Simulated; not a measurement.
# K2Te4Sm2, PBE +U: a self-consistent calculation at fixed positions

Program: an electronic-structure code (development build), plane waves with its own PAW datasets. The cell is a known structure type with other elements put in, at an estimated volume. It was generated, and needn't be a real material.

## Input

Lengths are in Å, energies in eV and positions fractional. Keys for the starting density, mixing and convergence are left out.

```yaml
crystal:
  lattice:
    - [0.0, 5.43506557, 8.20782075]
    - [-2.35345653, 4.07630146, 0.0]
    - [4.70691306, 2.71753736, -8.20782075]
  atoms:
    - { symbol: K, position: [0.0, 0.0, 0.5] }
    - { symbol: K, position: [0.5, 0.0, 0.0] }
    - { symbol: Te, position: [0.02036, 0.47964, 0.23982] }
    - { symbol: Te, position: [0.52036, 0.47964, 0.73982] }
    - { symbol: Te, position: [0.47964, 0.52036, 0.26018] }
    - { symbol: Te, position: [0.97964, 0.52036, 0.76018] }
    - { symbol: Sm, position: [0.0, 0.0, 0.0], spin: 5.0 }
    - { symbol: Sm, position: [0.5, 0.0, 0.5], spin: -5.0 }
kpoints:
  mp_grid: { grid: [3, 5, 3], shift: [0.0, 0.0, 0.5] }
magnetization:
  spin_polarized: true
scf:
  occupations: { method: fermi_dirac }
hamiltonian:
  pseudopotentials: { kind: paw }
  xc: pbe
  hubbard:
    projectors: all-electron-ortho-atomic
    sites: [{ species: Sm, l: f, u_eff: 3.55 }]
basis:
  ecutwfc: 420
```

## Result

- Free energy: -47493.6625 eV per cell, -5936.7078 eV per atom (its zero depends on the PAW datasets)
- Energy extrapolated to zero smearing: -47493.5628 eV per cell
- Valence electrons: 114
- k-points at the start of the run: 23
- Spin: collinear
- Total spin moment of the cell: about 0.0 μB

Electrons near each atom are the smooth valence density's integral over a sphere (radii in Å: K 1.40, Te 1.40, Sm 1.40). The spheres may overlap, only waves up to 11 Å⁻¹ are summed, and the values aren't ionic charges. The spin moments are the program's own, from other spheres that don't overlap.

| Atom | Electrons | Spin moment, μB |
|---|---|---|
| K 1 | 7.82 | -0.01 |
| K 2 | 7.82 | 0.01 |
| Te 3 | 14.16 | -0.04 |
| Te 4 | 14.16 | 0.04 |
| Te 5 | 14.16 | 0.04 |
| Te 6 | 14.16 | -0.04 |
| Sm 7 | 13.57 | 5.48 |
| Sm 8 | 13.57 | -5.48 |

Long-wave Fourier components of the smooth valence density, as its integral over the cell times exp(-iG·r), in electrons:

| h k l | d, Å | Re | Im |
|---|---|---|---|
| 1 0 -1 | 8.208 | 23.9 | 0.00 |
| 2 0 -2 | 4.104 | -9.33 | 0.00 |
| 1 0 1 | 4.022 | 6.21 | 0.00 |
| 1 1 1 | 4.022 | 6.21 | 0.00 |
| 1 1 -1 | 4.022 | 6.21 | 0.00 |
| 0 0 2 | 3.870 | -11.9 | 0.00 |
| 2 1 0 | 3.870 | -11.9 | 0.00 |
| 0 1 0 | 3.870 | -11.9 | 0.00 |
| 2 0 0 | 3.399 | 70.8 | 0.00 |
| 0 1 2 | 3.399 | 70.8 | 0.00 |
| 2 1 -2 | 3.399 | 70.8 | 0.00 |
| 1 0 -3 | 3.140 | -4.73 | 0.00 |
| 3 1 -1 | 3.140 | -4.74 | 0.00 |
| 1 -1 -1 | 3.140 | -4.74 | 0.00 |

This state isn't known to be the ground state. An open f shell has many self-consistent states, and a run often ends in a higher one.
